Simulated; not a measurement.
# H, HSE06: a self-consistent calculation at fixed positions

Program: an electronic-structure code (development build), plane waves with its own PAW datasets. The system is an isolated atom, molecule or cluster in a periodic box.

## Input

Lengths are in Å, energies in eV and positions fractional. Keys for the starting density, mixing and convergence are left out.

```yaml
crystal:
  lattice:
    - [9.799781, 0.0, 0.0]
    - [0.0, 9.669516, 0.0]
    - [0.0, 0.0, 9.512228]
  atoms:
    - { symbol: H, position: [0.5, 0.5, 0.5], spin: 1.0 }
kpoints:
  mp_grid: { grid: [1, 1, 1], shift: [0, 0, 0] }
magnetization:
  spin_polarized: true
scf:
  occupations: { method: gaussian, width: 0.087 }
hamiltonian:
  pseudopotentials: { kind: paw }
  xc: hse06
basis:
  ecutwfc: 420
```

## Result

- Free energy: -13.6320 eV per cell, -13.6320 eV per atom (its zero depends on the PAW datasets)
- Valence electrons: 1
- k-points at the start of the run: 1
- Spin: collinear
- Total spin moment of the cell: about 1.0 μB

Electrons near each atom are the smooth valence density's integral over a sphere (radii in Å: H 0.66). The spheres may overlap, only waves up to 11 Å⁻¹ are summed, and the values aren't ionic charges. The spin moments are the program's own, from other spheres that don't overlap.

| Atom | Electrons | Spin moment, μB |
|---|---|---|
| H 1 | 0.45 | 1.00 |

Long-wave Fourier components of the smooth valence density, as its integral over the cell times exp(-iG·r), in electrons:

| h k l | d, Å | Re | Im |
|---|---|---|---|
| 1 0 0 | 9.800 | -0.94 | 0.00 |
| 0 1 0 | 9.669 | -0.94 | 0.00 |
| 0 0 1 | 9.512 | -0.94 | 0.00 |
| 1 1 0 | 6.883 | 0.89 | 0.00 |
| 1 -1 0 | 6.883 | 0.89 | 0.00 |
| 1 0 1 | 6.826 | 0.89 | 0.00 |
| 1 0 -1 | 6.826 | 0.89 | 0.00 |
| 0 1 1 | 6.781 | 0.89 | 0.00 |
| 0 1 -1 | 6.781 | 0.89 | 0.00 |
| 1 1 1 | 5.576 | -0.84 | 0.00 |
| 1 1 -1 | 5.576 | -0.84 | 0.00 |
| 1 -1 1 | 5.576 | -0.84 | 0.00 |
| 1 -1 -1 | 5.576 | -0.84 | 0.00 |
| 2 0 0 | 4.900 | 0.80 | 0.00 |

This state isn't known to be the ground state.
